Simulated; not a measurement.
# O6CoSr2, a composed functional: a self-consistent calculation at fixed positions

Program: an electronic-structure code (development build), plane waves with its own PAW datasets. The cell is a crystal's, with a point defect. It was generated, and needn't be a real material.

## Input

Lengths are in Å, energies in eV and positions fractional. Keys for the starting density, mixing and convergence are left out.

```yaml
crystal:
  lattice:
    - [-0.05409, 3.925259, 3.964784]
    - [3.89806, -0.056358, 3.967051]
    - [3.863184, 3.892651, -0.021482]
  atoms:
    - { symbol: O, position: [0.792522, 0.229195, 0.23352] }
    - { symbol: O, position: [0.3075, 0.769883, 0.184312] }
    - { symbol: O, position: [0.256616, 0.703269, 0.725034] }
    - { symbol: O, position: [0.777081, 0.320611, 0.697044] }
    - { symbol: O, position: [0.260153, 0.194069, 0.766563] }
    - { symbol: O, position: [0.768189, 0.744417, 0.22018] }
    - { symbol: Co, position: [0.476366, 0.52737, 0.531941] }
    - { symbol: Sr, position: [0.242645, 0.243335, 0.274808] }
    - { symbol: Sr, position: [0.756777, 0.757464, 0.728262] }
kpoints:
  mp_grid: { grid: [4, 4, 4], shift: [0.0, 0.0, 0.0] }
magnetization:
  spin_polarized: false
scf:
  occupations: { method: fermi_dirac }
  lower_state_search: "off"
hamiltonian:
  pseudopotentials: { kind: paw }
  xc:
    exchange: { pbe: { weight: 1.0, kappa: 0.584, mu: 0.2574 } }
    correlation: pbe
basis:
  ecutwfc: 420
```

## Result

- Free energy: -15662.5057 eV per cell, -1740.2784 eV per atom (its zero depends on the PAW datasets)
- Energy extrapolated to zero smearing: -15662.3315 eV per cell
- Valence electrons: 73
- k-points at the start of the run: 36
- Spin: not polarised

Electrons near each atom are the smooth valence density's integral over a sphere (radii in Å: O 0.95, Co 1.39, Sr 1.40). The spheres may overlap, only waves up to 11 Å⁻¹ are summed, and the values aren't ionic charges.

| Atom | Electrons |
|---|---|
| O 1 | 5.34 |
| O 2 | 5.39 |
| O 3 | 5.89 |
| O 4 | 5.48 |
| O 5 | 5.36 |
| O 6 | 5.39 |
| Co 7 | 18.47 |
| Sr 8 | 8.02 |
| Sr 9 | 8.06 |

Long-wave Fourier components of the smooth valence density, as its integral over the cell times exp(-iG·r), in electrons:

| h k l | d, Å | Re | Im |
|---|---|---|---|
| 0 1 0 | 4.586 | -14.4 | 3.00 |
| 1 0 0 | 4.583 | -13.2 | -1.94 |
| 0 0 1 | 4.531 | -14.4 | 2.99 |
| 1 1 1 | 4.498 | -14.0 | 2.53 |
| 1 1 0 | 3.977 | 10.3 | -6.11 |
| 1 0 1 | 3.936 | 11.6 | -2.43 |
| 0 1 1 | 3.907 | 11.2 | -5.01 |
| 0 1 -1 | 2.806 | 14.1 | 5.05 |
| 1 -1 0 | 2.805 | 11.9 | 4.39 |
| 1 0 -1 | 2.794 | 10.0 | 2.72 |
| 2 1 1 | 2.789 | 12.3 | 2.49 |
| 1 2 1 | 2.780 | 11.5 | -14.1 |
| 1 1 2 | 2.742 | 11.2 | -7.62 |
| 1 2 0 | 2.398 | -16.9 | 2.16 |

This state isn't known to be the ground state.
